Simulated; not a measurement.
# Ga4Na, r2SCAN: a self-consistent calculation at fixed positions

Program: an electronic-structure code (development build), plane waves with its own PAW datasets. The cell is strained, with displaced atoms. It was generated, and needn't be a real material.

## Input

Lengths are in Å, energies in eV and positions fractional. Keys for the starting density, mixing and convergence are left out.

```yaml
crystal:
  lattice:
    - [-0.041817, 4.311071, -0.080993]
    - [4.197452, -0.041817, 0.053172]
    - [2.006972, 2.242541, -5.645535]
  atoms:
    - { symbol: Ga, position: [0.722077, 0.283226, 0.50009] }
    - { symbol: Ga, position: [0.216029, 0.748489, 0.578462] }
    - { symbol: Na, position: [0.999508, 0.993159, 0.977377] }
    - { symbol: Ga, position: [0.35962, 0.30124, 0.237441] }
    - { symbol: Ga, position: [0.639531, 0.646504, 0.744271] }
kpoints:
  mp_grid: { grid: [5, 5, 3], shift: [0.5, 0.5, 0.5] }
magnetization:
  spin_polarized: false
scf:
  occupations: { method: cold, width: 0.0126 }
  lower_state_search: "off"
hamiltonian:
  pseudopotentials: { kind: paw }
  xc: r2scan
basis:
  ecutwfc: 500
```

## Result

- Free energy: -16649.6549 eV per cell, -3329.9310 eV per atom (its zero depends on the PAW datasets)
- Energy extrapolated to zero smearing: -16649.6548 eV per cell
- Valence electrons: 61
- k-points at the start of the run: 38
- Spin: not polarised

Electrons near each atom are the smooth valence density's integral over a sphere (radii in Å: Ga 1.40, Na 1.40). The spheres may overlap, only waves up to 11 Å⁻¹ are summed, and the values aren't ionic charges.

| Atom | Electrons |
|---|---|
| Ga 1 | 12.11 |
| Ga 2 | 12.24 |
| Na 3 | 8.26 |
| Ga 4 | 11.96 |
| Ga 5 | 12.31 |

Long-wave Fourier components of the smooth valence density, as its integral over the cell times exp(-iG·r), in electrons:

| h k l | d, Å | Re | Im |
|---|---|---|---|
| 0 0 1 | 5.627 | -13.2 | 6.62 |
| 1 0 1 | 4.075 | -4.43 | -0.17 |
| 1 0 0 | 3.974 | -5.53 | 0.07 |
| 0 1 0 | 3.964 | -4.53 | -1.02 |
| 0 1 1 | 3.900 | -13.5 | -1.74 |
| 1 -1 0 | 3.035 | 6.82 | -8.45 |
| 1 1 1 | 2.978 | 4.80 | 7.66 |
| 1 0 2 | 2.883 | 9.19 | 5.47 |
| 0 1 -1 | 2.832 | 27.8 | 1.91 |
| 0 0 2 | 2.814 | 2.36 | -7.48 |
| 1 0 -1 | 2.778 | 15.4 | -3.53 |
| 0 1 2 | 2.763 | 18.6 | 0.50 |
| 1 -1 1 | 2.722 | 19.4 | 1.80 |
| 1 1 2 | 2.641 | 27.3 | -2.09 |

This state isn't known to be the ground state.
